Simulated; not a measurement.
# Ba4Te2O2, a composed functional: a self-consistent calculation at fixed positions

Program: an electronic-structure code (development build), plane waves with its own PAW datasets. The cell is disordered. It was generated, and needn't be a real material.

## Input

Lengths are in Å, energies in eV and positions fractional. Keys for the starting density, mixing and convergence are left out.

```yaml
crystal:
  lattice:
    - [6.644196, -0.386601, 0.054835]
    - [-0.83582, 6.831754, 0.387022]
    - [-0.288121, 0.767987, 6.330961]
  atoms:
    - { symbol: Ba, position: [0.138058, 0.835363, 0.081348] }
    - { symbol: Ba, position: [0.735563, 0.785605, 0.634617] }
    - { symbol: Ba, position: [0.199884, 0.466986, 0.598333] }
    - { symbol: Ba, position: [0.68068, 0.088395, 0.068511] }
    - { symbol: Te, position: [0.722392, 0.505458, 0.261941] }
    - { symbol: Te, position: [0.232867, 0.993354, 0.554037] }
    - { symbol: O, position: [0.460851, 0.624092, 0.995511] }
    - { symbol: O, position: [0.934577, 0.472971, 0.946897] }
kpoints:
  mp_grid: { grid: [3, 3, 3], shift: [0.0, 0.0, 0.5] }
magnetization:
  spin_polarized: false
scf:
  occupations: { method: fermi_dirac }
  lower_state_search: "off"
hamiltonian:
  pseudopotentials: { kind: paw }
  xc: { exchange: slater, correlation: vwn5 }
basis:
  ecutwfc: 420
```

## Result

- Free energy: -37891.1617 eV per cell, -4736.3952 eV per atom (its zero depends on the PAW datasets)
- Energy extrapolated to zero smearing: -37891.0829 eV per cell
- Valence electrons: 84
- k-points at the start of the run: 14
- Spin: not polarised

Electrons near each atom are the smooth valence density's integral over a sphere (radii in Å: Ba 1.40, Te 1.40, O 0.95). The spheres may overlap, only waves up to 11 Å⁻¹ are summed, and the values aren't ionic charges.

| Atom | Electrons |
|---|---|
| Ba 1 | 7.39 |
| Ba 2 | 7.37 |
| Ba 3 | 7.32 |
| Ba 4 | 7.34 |
| Te 5 | 14.04 |
| Te 6 | 14.20 |
| O 7 | 5.39 |
| O 8 | 5.41 |

Long-wave Fourier components of the smooth valence density, as the integral over the cell of the density times exp(-iG·r), in electrons:

| h k l | d, Å | Re | Im |
|---|---|---|---|
| 0 1 0 | 6.678 | -5.46 | 12.8 |
| 1 0 0 | 6.549 | 2.22 | 2.15 |
| 0 0 1 | 6.279 | -0.83 | -4.04 |
| 1 -1 0 | 5.142 | -1.05 | -16.6 |
| 0 1 1 | 5.037 | -10.8 | 10.2 |
| 1 0 -1 | 4.560 | -16.2 | 9.09 |
| 1 0 1 | 4.505 | 12.8 | 16.9 |
| 1 1 0 | 4.317 | 1.50 | -17.8 |
| 1 -1 -1 | 4.295 | 1.31 | 5.90 |
| 0 1 -1 | 4.220 | -7.14 | -7.25 |
| 1 1 1 | 3.746 | 1.66 | -2.33 |
| 1 -1 1 | 3.723 | -22.4 | 10.3 |
| 1 1 -1 | 3.394 | 13.5 | 15.2 |
| 0 2 0 | 3.339 | 24.8 | 0.55 |

This state isn't known to be the ground state.
